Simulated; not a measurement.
# RuSc, HSE06: a self-consistent calculation at fixed positions

Program: an electronic-structure code (development build), plane waves with its own PAW datasets. The cell is a known structure type with other elements put in, at an estimated volume. It was generated, and needn't be a real material.

## Input

Lengths are in Å, energies in eV and positions fractional. Keys for the starting density, mixing and convergence are left out.

```yaml
crystal:
  lattice:
    - [3.276599, 0.0, 0.0]
    - [0.0, 3.276599, 0.0]
    - [0.0, 0.0, 3.276599]
  atoms:
    - { symbol: Ru, position: [0.5, 0.5, 0.5], spin: 2.0 }
    - { symbol: Sc, position: [0.0, 0.0, 0.0] }
kpoints:
  mp_grid: { grid: [6, 6, 6], shift: [0, 0, 0] }
magnetization:
  spin_polarized: true
scf:
  occupations: { method: fermi_dirac }
hamiltonian:
  pseudopotentials: { kind: paw }
  xc: hse06
basis:
  ecutwfc: 420
```

## Result

- Free energy: -8017.5798 eV per cell, -4008.7899 eV per atom (its zero depends on the PAW datasets)
- Energy extrapolated to zero smearing: -8017.5603 eV per cell
- Valence electrons: 27
- k-points at the start of the run: 20
- Spin: collinear, with every site's spin moment under 0.01 μB

Electrons near each atom are the smooth valence density's integral over a sphere (radii in Å: Ru 1.40, Sc 1.40). The spheres may overlap, only waves up to 11 Å⁻¹ are summed, and the values aren't ionic charges.

| Atom | Electrons |
|---|---|
| Ru 1 | 15.13 |
| Sc 2 | 9.63 |

Long-wave Fourier components of the smooth valence density, as its integral over the cell times exp(-iG·r), in electrons:

| h k l | d, Å | Re | Im |
|---|---|---|---|
| 0 0 1 | 3.277 | -3.73 | 0.00 |
| 0 1 0 | 3.277 | -3.73 | 0.00 |
| 1 0 0 | 3.277 | -3.73 | 0.00 |
| 0 1 1 | 2.317 | 12.0 | 0.00 |
| 0 1 -1 | 2.317 | 12.0 | 0.00 |
| 1 0 1 | 2.317 | 12.0 | 0.00 |
| 1 0 -1 | 2.317 | 12.0 | 0.00 |
| 1 1 0 | 2.317 | 12.0 | 0.00 |
| 1 -1 0 | 2.317 | 12.0 | 0.00 |
| 1 1 1 | 1.892 | -1.47 | 0.00 |
| 1 1 -1 | 1.892 | -1.47 | 0.00 |
| 1 -1 1 | 1.892 | -1.47 | 0.00 |
| 1 -1 -1 | 1.892 | -1.47 | 0.00 |
| 0 0 2 | 1.638 | 6.70 | 0.00 |

This state isn't known to be the ground state.
